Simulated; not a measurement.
# Lu2Cd2O2, PBE: a self-consistent calculation at fixed positions

Program: an electronic-structure code (development build), plane waves with its own PAW datasets. The cell is a known structure type with other elements put in, at an estimated volume. It was generated, and needn't be a real material.

## Input

Lengths are in Å, energies in eV and positions fractional. Keys for the starting density, mixing and convergence are left out.

```yaml
crystal:
  lattice:
    - [3.474527, 0.0, 0.0]
    - [0.0, 3.474527, 0.0]
    - [0.0, 0.0, 8.27457]
  atoms:
    - { symbol: Lu, position: [0.75, 0.75, 0.38386] }
    - { symbol: Lu, position: [0.25, 0.25, 0.61614] }
    - { symbol: Cd, position: [0.25, 0.25, 0.17918] }
    - { symbol: Cd, position: [0.75, 0.75, 0.82082] }
    - { symbol: O, position: [0.75, 0.25, 0.5] }
    - { symbol: O, position: [0.25, 0.75, 0.5] }
kpoints:
  mp_grid: { grid: [5, 5, 2], shift: [0.0, 0.0, 0.5] }
magnetization:
  spin_polarized: false
scf:
  occupations: { method: fermi_dirac, width: 0.0437 }
  lower_state_search: "off"
hamiltonian:
  pseudopotentials: { kind: paw }
  xc: pbe
basis:
  ecutwfc: 420
```

## Result

- Free energy: -47111.2417 eV per cell, -7851.8736 eV per atom (its zero depends on the PAW datasets)
- Energy extrapolated to zero smearing: -47111.2301 eV per cell
- Valence electrons: 102
- k-points at the start of the run: 6
- Spin: not polarised

Electrons near each atom are the smooth valence density's integral over a sphere (radii in Å: Lu 1.40, Cd 1.40, O 0.95). The spheres may overlap, only waves up to 11 Å⁻¹ are summed, and the values aren't ionic charges.

| Atom | Electrons |
|---|---|
| Lu 1 | 23.99 |
| Lu 2 | 23.99 |
| Cd 3 | 18.79 |
| Cd 4 | 18.79 |
| O 5 | 6.06 |
| O 6 | 6.06 |

Long-wave Fourier components of the smooth valence density, as its integral over the cell times exp(-iG·r), in electrons:

| h k l | d, Å | Re | Im |
|---|---|---|---|
| 0 0 1 | 8.275 | -30.3 | 0.00 |
| 0 0 2 | 4.137 | -5.42 | 0.00 |
| 0 1 1 | 3.204 | -1.40 | 0.00 |
| 0 1 -1 | 3.204 | 1.40 | 0.00 |
| 1 0 1 | 3.204 | -1.40 | 0.00 |
| 1 0 -1 | 3.204 | 1.40 | 0.00 |
| 0 0 3 | 2.758 | -14.4 | 0.00 |
| 0 1 2 | 2.661 | -50.9 | 0.00 |
| 0 1 -2 | 2.661 | 50.9 | 0.00 |
| 1 0 2 | 2.661 | -50.9 | 0.00 |
| 1 0 -2 | 2.661 | 50.9 | 0.00 |
| 1 1 0 | 2.457 | -45.2 | 0.00 |
| 1 -1 0 | 2.457 | 45.2 | 0.00 |
| 1 1 1 | 2.355 | 4.83 | 0.00 |

This state isn't known to be the ground state.
